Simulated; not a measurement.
# CsCrP2S7, a composed functional +U: a self-consistent calculation at fixed positions

Program: an electronic-structure code (development build), plane waves with its own PAW datasets. The cell matches entry 2228057 of the Crystallography Open Database, at 1.041 times its volume per atom.

## Input

Lengths are in Å, energies in eV and positions fractional. Keys for the starting density, mixing and convergence are left out.

```yaml
crystal:
  lattice:
    - [4.35151357, 4.83771224, 0.0]
    - [4.35151357, -4.83771224, 0.0]
    - [0.90156052, 0.0, -6.78219273]
  atoms:
    - { symbol: Cs, position: [0.89716, 0.10284, 0.0] }
    - { symbol: Cr, position: [0.48837, 0.51163, 0.5] }
    - { symbol: P, position: [0.94007, 0.66113, 0.5753] }
    - { symbol: P, position: [0.33887, 0.05993, 0.4247] }
    - { symbol: S, position: [0.67587, 0.64289, 0.7663] }
    - { symbol: S, position: [0.35711, 0.32413, 0.2337] }
    - { symbol: S, position: [0.84387, 0.52393, 0.3352] }
    - { symbol: S, position: [0.47607, 0.15613, 0.6648] }
    - { symbol: S, position: [0.17438, 0.54942, 0.7166] }
    - { symbol: S, position: [0.45058, 0.82562, 0.2834] }
    - { symbol: S, position: [0.0073, 0.9927, 0.5] }
kpoints:
  mp_grid: { grid: [3, 3, 3], shift: [0.0, 0.0, 0.5] }
magnetization:
  spin_polarized: false
scf:
  occupations: { method: cold, width: 0.038 }
  lower_state_search: "off"
hamiltonian:
  pseudopotentials: { kind: paw }
  xc: { exchange: rpw86, correlation: lyp }
  hubbard:
    projectors: all-electron-ortho-atomic
    sites: [{ species: Cr, l: d, u_eff: 6.37 }]
basis:
  ecutwfc: 420
```

## Result

- Free energy: -17084.3573 eV per cell, -1553.1234 eV per atom (its zero depends on the PAW datasets)
- Energy extrapolated to zero smearing: -17084.3572 eV per cell
- Valence electrons: 75
- k-points at the start of the run: 10
- Spin: not polarised

Electrons near each atom are the smooth valence density's integral over a sphere (radii in Å: Cs 1.40, Cr 1.40, P 1.39, S 1.32). The spheres may overlap, only waves up to 11 Å⁻¹ are summed, and the values aren't ionic charges.

| Atom | Electrons |
|---|---|
| Cs 1 | 6.65 |
| Cr 2 | 13.23 |
| P 3 | 5.45 |
| P 4 | 5.45 |
| S 5 | 5.44 |
| S 6 | 5.44 |
| S 7 | 5.43 |
| S 8 | 5.43 |
| S 9 | 5.46 |
| S 10 | 5.46 |
| S 11 | 5.46 |

Eigenvalues of the Hubbard occupation matrices (for one spin):

- Cr 2 3d: 0.06 0.19 0.26 0.89 0.98

Long-wave Fourier components of the smooth valence density, as its integral over the cell times exp(-iG·r), in electrons:

| h k l | d, Å | Re | Im |
|---|---|---|---|
| 0 0 1 | 6.782 | -24.1 | 0.00 |
| 0 1 0 | 6.439 | -10.6 | 0.94 |
| 1 0 0 | 6.439 | -10.6 | -0.94 |
| 0 1 1 | 4.918 | 8.77 | -8.54 |
| 1 0 1 | 4.918 | 8.77 | 8.54 |
| 1 -1 0 | 4.838 | 14.7 | -3.09 |
| 1 0 -1 | 4.456 | 13.9 | 2.10 |
| 0 1 -1 | 4.456 | 13.9 | -2.10 |
| 1 1 0 | 4.314 | 5.28 | 0.00 |
| 1 -1 1 | 3.938 | -8.81 | 9.77 |
| 1 -1 -1 | 3.938 | -8.81 | 9.77 |
| 1 1 1 | 3.879 | -10.2 | 0.00 |
| 1 1 -1 | 3.440 | 1.02 | 0.00 |
| 0 0 2 | 3.391 | 4.19 | 0.00 |

This state isn't known to be the ground state.
